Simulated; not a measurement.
# O4Yb2H2, PBE +U: a self-consistent calculation at fixed positions

Program: an electronic-structure code (development build), plane waves with its own PAW datasets. The cell is strained, with displaced atoms. It was generated, and needn't be a real material.

## Input

Lengths are in Å, energies in eV and positions fractional. Keys for the starting density, mixing and convergence are left out.

```yaml
crystal:
  lattice:
    - [5.866645, 0.080413, 0.00598]
    - [0.049042, 3.516928, 0.003093]
    - [-1.406388, -0.015851, 3.999179]
  atoms:
    - { symbol: O, position: [0.564451, 0.767838, 0.75045] }
    - { symbol: O, position: [0.429737, 0.241191, 0.243773] }
    - { symbol: Yb, position: [0.169022, 0.761293, 0.322913], spin: 1.0 }
    - { symbol: Yb, position: [0.799975, 0.239136, 0.687979], spin: -1.0 }
    - { symbol: O, position: [0.056138, 0.740992, 0.75998] }
    - { symbol: O, position: [0.934476, 0.217307, 0.22483] }
    - { symbol: H, position: [0.569052, 0.731121, 0.97286] }
    - { symbol: H, position: [0.425151, 0.237287, 0.015917] }
kpoints:
  mp_grid: { grid: [3, 5, 5], shift: [0.5, 0.0, 0.5] }
magnetization:
  spin_polarized: true
scf:
  occupations: { method: fermi_dirac, width: 0.0608 }
hamiltonian:
  pseudopotentials: { kind: paw }
  xc: pbe
  hubbard:
    sites: [{ species: Yb, l: f, u_eff: 2.45 }]
    projectors: all-electron-ortho-atomic
basis:
  ecutwfc: 420
```

## Result

- Free energy: -29898.6113 eV per cell, -3737.3264 eV per atom (its zero depends on the PAW datasets)
- Energy extrapolated to zero smearing: -29898.6112 eV per cell
- Valence electrons: 74
- k-points at the start of the run: 38
- Spin: collinear
- Total spin moment of the cell: about 0.0 μB

Electrons near each atom are the smooth valence density's integral over a sphere (radii in Å: O 0.95, Yb 1.40, H 0.66). The spheres may overlap, only waves up to 11 Å⁻¹ are summed, and the values aren't ionic charges. The spin moments are the program's own, from other spheres that don't overlap.

| Atom | Electrons | Spin moment, μB |
|---|---|---|
| O 1 | 5.92 | -0.01 |
| O 2 | 5.88 | 0.00 |
| Yb 3 | 22.25 | 0.91 |
| Yb 4 | 22.18 | -0.91 |
| O 5 | 5.75 | -0.01 |
| O 6 | 5.79 | 0.00 |
| H 7 | 1.12 | 0.00 |
| H 8 | 1.09 | 0.00 |

Long-wave Fourier components of the smooth valence density, as the integral over the cell of the density times exp(-iG·r), in electrons:

| h k l | d, Å | Re | Im |
|---|---|---|---|
| 1 0 0 | 5.535 | 15.5 | 1.70 |
| 0 0 1 | 4.001 | -12.7 | 0.61 |
| 1 0 -1 | 3.915 | 25.0 | 3.31 |
| 0 1 0 | 3.516 | 4.02 | 0.07 |
| 1 1 0 | 3.004 | 29.9 | 3.60 |
| 1 -1 0 | 2.933 | -27.7 | -2.41 |
| 1 0 1 | 2.829 | -32.0 | -1.85 |
| 2 0 0 | 2.767 | -8.17 | -3.49 |
| 2 0 -1 | 2.739 | 17.4 | 6.47 |
| 0 1 1 | 2.643 | 9.91 | -2.35 |
| 0 1 -1 | 2.639 | -11.3 | -0.61 |
| 1 1 -1 | 2.639 | -20.8 | -1.65 |
| 1 -1 -1 | 2.594 | 23.5 | 4.46 |
| 1 1 1 | 2.220 | -2.14 | -1.37 |

This state isn't known to be the ground state.
